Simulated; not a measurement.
# ClCo3, LDA +U: a self-consistent calculation at fixed positions

Program: an electronic-structure code (development build), plane waves with its own PAW datasets. The cell is a known structure type with other elements put in, at an estimated volume. It was generated, and needn't be a real material.

## Input

Lengths are in Å, energies in eV and positions fractional. Keys for the starting density, mixing and convergence are left out.

```yaml
crystal:
  lattice:
    - [3.92615231, 0.0, 0.0]
    - [0.0, 3.92615231, 0.0]
    - [0.0, 0.0, 3.92615231]
  atoms:
    - { symbol: Cl, position: [0.0, 0.0, 0.0] }
    - { symbol: Co, position: [0.0, 0.5, 0.5] }
    - { symbol: Co, position: [0.5, 0.0, 0.5] }
    - { symbol: Co, position: [0.5, 0.5, 0.0] }
kpoints:
  mp_grid: { grid: [5, 5, 5], shift: [0.0, 0.0, 0.0] }
magnetization:
  spin_polarized: true
scf:
  occupations: { method: tetrahedron }
  lower_state_search: standard
hamiltonian:
  pseudopotentials: { kind: paw }
  xc: lda
  hubbard:
    projectors: all-electron-ortho-atomic
    sites:
      - { species: Co, l: d, u_eff: 3.5 }
      - { species: Cl, l: p, u_eff: 0.0 }
    v: [{ species: [Co, Cl], l: [d, p], v: 0.3, r_cut: 3.331 }]
basis:
  ecutwfc: 420
```

## Result

- Free energy: -16224.1325 eV per cell, -4056.0331 eV per atom (its zero depends on the PAW datasets)
- Valence electrons: 58
- k-points at the start of the run: 63 (the crystal's symmetry wasn't imposed)
- Spin: collinear
- Total spin moment of the cell: about 2.0 μB

Electrons near each atom are the smooth valence density's integral over a sphere (radii in Å: Cl 1.28, Co 1.39). The spheres may overlap, only waves up to 11 Å⁻¹ are summed, and the values aren't ionic charges. The spin moments are the program's own, from other spheres that don't overlap.

| Atom | Electrons | Spin moment, μB |
|---|---|---|
| Cl 1 | 6.17 | 0.03 |
| Co 2 | 16.18 | 1.96 |
| Co 3 | 16.18 | -2.00 |
| Co 4 | 16.18 | 1.96 |

Long-wave Fourier components of the smooth valence density, as its integral over the cell times exp(-iG·r), in electrons:

| h k l | d, Å | Re | Im |
|---|---|---|---|
| 0 0 1 | 3.926 | -9.57 | 0.00 |
| 0 1 0 | 3.926 | -9.57 | 0.00 |
| 1 0 0 | 3.926 | -9.57 | 0.00 |
| 0 1 1 | 2.776 | -8.95 | 0.00 |
| 0 1 -1 | 2.776 | -8.95 | 0.00 |
| 1 0 1 | 2.776 | -8.96 | 0.00 |
| 1 0 -1 | 2.776 | -8.96 | 0.00 |
| 1 1 0 | 2.776 | -8.95 | 0.00 |
| 1 -1 0 | 2.776 | -8.95 | 0.00 |
| 1 1 1 | 2.267 | 33.8 | 0.00 |
| 1 1 -1 | 2.267 | 33.8 | 0.00 |
| 1 -1 1 | 2.267 | 33.8 | 0.00 |
| 1 -1 -1 | 2.267 | 33.8 | 0.00 |
| 0 0 2 | 1.963 | 29.7 | 0.00 |

This state isn't known to be the ground state.
